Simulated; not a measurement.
# Fe2Se4, ωPBEh: a self-consistent calculation at fixed positions

Program: an electronic-structure code (development build), plane waves with its own PAW datasets. The cell matches entry 9017437 of the Crystallography Open Database, at 0.985 times its volume per atom.

## Input

Lengths are in Å, energies in eV and positions fractional. Keys for the starting density, mixing and convergence are left out.

```yaml
crystal:
  lattice:
    - [4.764693, 0.0, 0.0]
    - [0.0, 5.747816, 0.0]
    - [0.0, 0.0, 3.561109]
  atoms:
    - { symbol: Fe, position: [0.0, 0.0, 0.0], spin: 4.0 }
    - { symbol: Fe, position: [0.5, 0.5, 0.5], spin: 4.0 }
    - { symbol: Se, position: [0.2135, 0.3691, 0.0] }
    - { symbol: Se, position: [0.7865, 0.6309, 0.0] }
    - { symbol: Se, position: [0.7135, 0.1309, 0.5] }
    - { symbol: Se, position: [0.2865, 0.8691, 0.5] }
kpoints:
  mp_grid: { grid: [2, 2, 3], shift: [0, 0, 0] }
magnetization:
  spin_polarized: true
scf:
  occupations: { method: cold, width: 0.018 }
hamiltonian:
  pseudopotentials: { kind: paw }
  xc: wpbeh
basis:
  ecutwfc: 420
```

## Result

The hybrid ran on the mesh above. Its free energy and density were then corrected to a 4×3×5 mesh, by adding the change that a PBE run showed between the two meshes.

- Free energy: -30841.3360 eV per cell, -5140.2227 eV per atom (its zero depends on the PAW datasets)
- Valence electrons: 96
- k-points at the start of the run: 8
- Spin: collinear, with every site's spin moment under 0.01 μB

Electrons near each atom are the smooth valence density's integral over a sphere (radii in Å: Fe 1.40, Se 1.40). The spheres may overlap, only waves up to 11 Å⁻¹ are summed, and the values aren't ionic charges.

| Atom | Electrons |
|---|---|
| Fe 1 | 16.26 |
| Fe 2 | 16.26 |
| Se 3 | 15.23 |
| Se 4 | 15.23 |
| Se 5 | 15.23 |
| Se 6 | 15.23 |

Long-wave Fourier components of the smooth valence density, as its integral over the cell times exp(-iG·r), in electrons:

| h k l | d, Å | Re | Im |
|---|---|---|---|
| 1 1 0 | 3.668 | 18.0 | 0.00 |
| 1 -1 0 | 3.668 | 18.0 | 0.00 |
| 0 1 1 | 3.027 | -6.49 | 0.00 |
| 0 1 -1 | 3.027 | -6.49 | 0.00 |
| 0 2 0 | 2.874 | 19.4 | 0.00 |
| 1 0 1 | 2.852 | 31.9 | 0.00 |
| 1 0 -1 | 2.852 | 31.9 | 0.00 |
| 1 1 1 | 2.555 | -27.6 | 0.00 |
| 1 1 -1 | 2.555 | -27.6 | 0.00 |
| 1 -1 1 | 2.555 | 27.6 | 0.00 |
| 1 -1 -1 | 2.555 | 27.6 | 0.00 |
| 1 2 0 | 2.461 | 36.5 | 0.00 |
| 1 -2 0 | 2.461 | -36.5 | 0.00 |
| 2 0 0 | 2.382 | -13.4 | 0.00 |

This state isn't known to be the ground state.
